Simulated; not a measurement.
# Fe2Rb2S4, PBEsol +U: a self-consistent calculation at fixed positions

Program: an electronic-structure code (development build), plane waves with its own PAW datasets. The cell is strained, with displaced atoms. It was generated, and needn't be a real material.

## Input

Lengths are in Å, energies in eV and positions fractional. Keys for the starting density, mixing and convergence are left out.

```yaml
crystal:
  lattice:
    - [3.441664, 5.737519, -0.074926]
    - [3.706218, -5.901206, -0.029856]
    - [2.115159, -0.027238, -5.078081]
  atoms:
    - { symbol: Fe, position: [0.027769, 0.015639, 0.754117], spin: 4, spin_axis: [0.53218, 0.35148, -0.77022] }
    - { symbol: Fe, position: [0.960835, 0.962437, 0.288418], spin: 4, spin_axis: [-0.12448, 0.42403, 0.89705] }
    - { symbol: Rb, position: [0.36191, 0.631969, 0.730592] }
    - { symbol: Rb, position: [0.660152, 0.342312, 0.226333] }
    - { symbol: S, position: [0.29023, 0.074869, 0.908961] }
    - { symbol: S, position: [0.883637, 0.678786, 0.584355] }
    - { symbol: S, position: [0.685901, 0.885186, 0.064395] }
    - { symbol: S, position: [0.09326, 0.306447, 0.471233] }
kpoints:
  mp_grid: { grid: [3, 3, 4], shift: [0.0, 0.0, 0.5] }
magnetization:
  noncollinear: true
  spin_orbit: false
scf:
  occupations: { method: fermi_dirac }
hamiltonian:
  pseudopotentials: { kind: paw }
  xc: pbesol
  hubbard:
    projectors: all-electron-ortho-atomic
    sites: [{ species: Fe, l: d, u_eff: 4.03 }]
basis:
  ecutwfc: 420
```

## Result

- Free energy: -18871.6390 eV per cell, -2358.9549 eV per atom (its zero depends on the PAW datasets)
- Energy extrapolated to zero smearing: -18871.6374 eV per cell
- Valence electrons: 74
- k-points at the start of the run: 36
- Spin: spinor wavefunctions
- Total spin moment of the cell: about (0.0, 0.0, 0.0) μB

Electrons near each atom are the smooth valence density's integral over a sphere (radii in Å: Fe 1.40, Rb 1.40, S 1.32). The spheres may overlap, only waves up to 11 Å⁻¹ are summed, and the values aren't ionic charges. The spin moments are the program's own, under a smooth weight round each atom that overlaps its neighbours', so an atom can show some of a neighbour's spin and they needn't add up to the total.

| Atom | Electrons | Spin moment (x, y, z), μB |
|---|---|---|
| Fe 1 | 16.16 | 1.13, -0.18, -2.96 |
| Fe 2 | 15.62 | -1.19, 0.19, 3.09 |
| Rb 3 | 7.47 | 0.00, 0.00, 0.00 |
| Rb 4 | 7.45 | 0.00, 0.00, 0.00 |
| S 5 | 5.50 | 0.05, -0.01, -0.14 |
| S 6 | 5.44 | -0.08, 0.01, 0.20 |
| S 7 | 5.36 | 0.01, 0.00, -0.03 |
| S 8 | 5.40 | 0.07, -0.01, -0.17 |

Eigenvalues of the Hubbard occupation matrices (spin and orbital together):

- Fe 1 3d: 0.15 0.20 0.32 0.43 0.45 0.95 0.97 0.98 0.98 0.99
- Fe 2 3d: 0.11 0.16 0.29 0.40 0.46 0.97 0.98 0.99 0.99 1.00

Long-wave Fourier components of the smooth valence density, as its integral over the cell times exp(-iG·r), in electrons:

| h k l | d, Å | Re | Im |
|---|---|---|---|
| 0 1 0 | 5.823 | 23.8 | 2.11 |
| 1 -1 0 | 5.815 | 29.9 | -0.41 |
| 1 0 0 | 5.602 | 24.1 | 1.88 |
| 0 0 1 | 5.046 | -3.20 | 2.61 |
| 0 1 1 | 4.715 | 0.89 | -0.45 |
| 1 0 1 | 4.624 | 5.67 | 1.49 |
| 1 -1 1 | 3.828 | -6.29 | 0.51 |
| 1 -1 -1 | 3.795 | 0.37 | -3.93 |
| 1 1 1 | 3.445 | 7.98 | -1.15 |
| 1 -2 0 | 3.405 | 30.8 | -5.22 |
| 0 1 -1 | 3.287 | 7.88 | -0.71 |
| 1 1 0 | 3.276 | 21.2 | 0.83 |
| 2 -1 0 | 3.272 | 29.9 | -1.53 |
| 1 0 -1 | 3.236 | -22.0 | -0.49 |

This state isn't known to be the ground state.
